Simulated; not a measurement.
# Cu2Si2Sr, r2SCAN: a self-consistent calculation at fixed positions

Program: an electronic-structure code (development build), plane waves with its own PAW datasets. The cell is disordered. It was generated, and needn't be a real material.

## Input

Lengths are in Å, energies in eV and positions fractional. Keys for the starting density, mixing and convergence are left out.

```yaml
crystal:
  lattice:
    - [4.194995, 0.712245, -0.2422]
    - [-0.049267, 4.590738, -0.392181]
    - [0.68929, -0.249729, 4.736367]
  atoms:
    - { symbol: Cu, position: [0.248066, 0.344274, 0.107685] }
    - { symbol: Cu, position: [0.461474, 0.372236, 0.5804] }
    - { symbol: Si, position: [0.907846, 0.500508, 0.782606] }
    - { symbol: Si, position: [0.612993, 0.889119, 0.085505] }
    - { symbol: Sr, position: [0.066562, 0.923953, 0.472245] }
kpoints:
  mp_grid: { grid: [4, 4, 4], shift: [0.5, 0.0, 0.5] }
magnetization:
  spin_polarized: false
scf:
  occupations: { method: cold, width: 0.2321 }
  lower_state_search: "off"
hamiltonian:
  pseudopotentials: { kind: paw }
  xc: r2scan
basis:
  ecutwfc: 500
```

## Result

- Free energy: -18093.7874 eV per cell, -3618.7575 eV per atom (its zero depends on the PAW datasets)
- Energy extrapolated to zero smearing: -18093.7919 eV per cell
- Valence electrons: 56
- k-points at the start of the run: 32
- Spin: not polarised

Electrons near each atom are the smooth valence density's integral over a sphere (radii in Å: Cu 1.40, Si 1.40, Sr 1.40). The spheres may overlap, only waves up to 11 Å⁻¹ are summed, and the values aren't ionic charges.

| Atom | Electrons |
|---|---|
| Cu 1 | 18.62 |
| Cu 2 | 18.68 |
| Si 3 | 3.60 |
| Si 4 | 3.32 |
| Sr 5 | 8.30 |

Long-wave Fourier components of the smooth valence density, as the integral over the cell of the density times exp(-iG·r), in electrons:

| h k l | d, Å | Re | Im |
|---|---|---|---|
| 0 0 1 | 4.723 | -5.91 | -2.48 |
| 0 1 0 | 4.495 | -15.5 | -21.3 |
| 1 0 0 | 4.185 | -9.68 | -20.4 |
| 0 1 -1 | 3.536 | 0.30 | 0.96 |
| 1 1 0 | 3.368 | -2.53 | 21.1 |
| 1 0 1 | 3.302 | -0.67 | -12.0 |
| 0 1 1 | 3.033 | -2.79 | -3.80 |
| 1 0 -1 | 2.986 | 15.8 | 0.60 |
| 1 -1 0 | 2.828 | 25.5 | -2.49 |
| 1 1 -1 | 2.786 | -19.7 | -14.8 |
| 1 1 1 | 2.701 | -20.5 | 4.80 |
| 1 -1 1 | 2.623 | 4.59 | 13.5 |
| 0 0 2 | 2.361 | 12.4 | -22.3 |
| 1 -1 -1 | 2.268 | -10.6 | 15.5 |

This state isn't known to be the ground state.
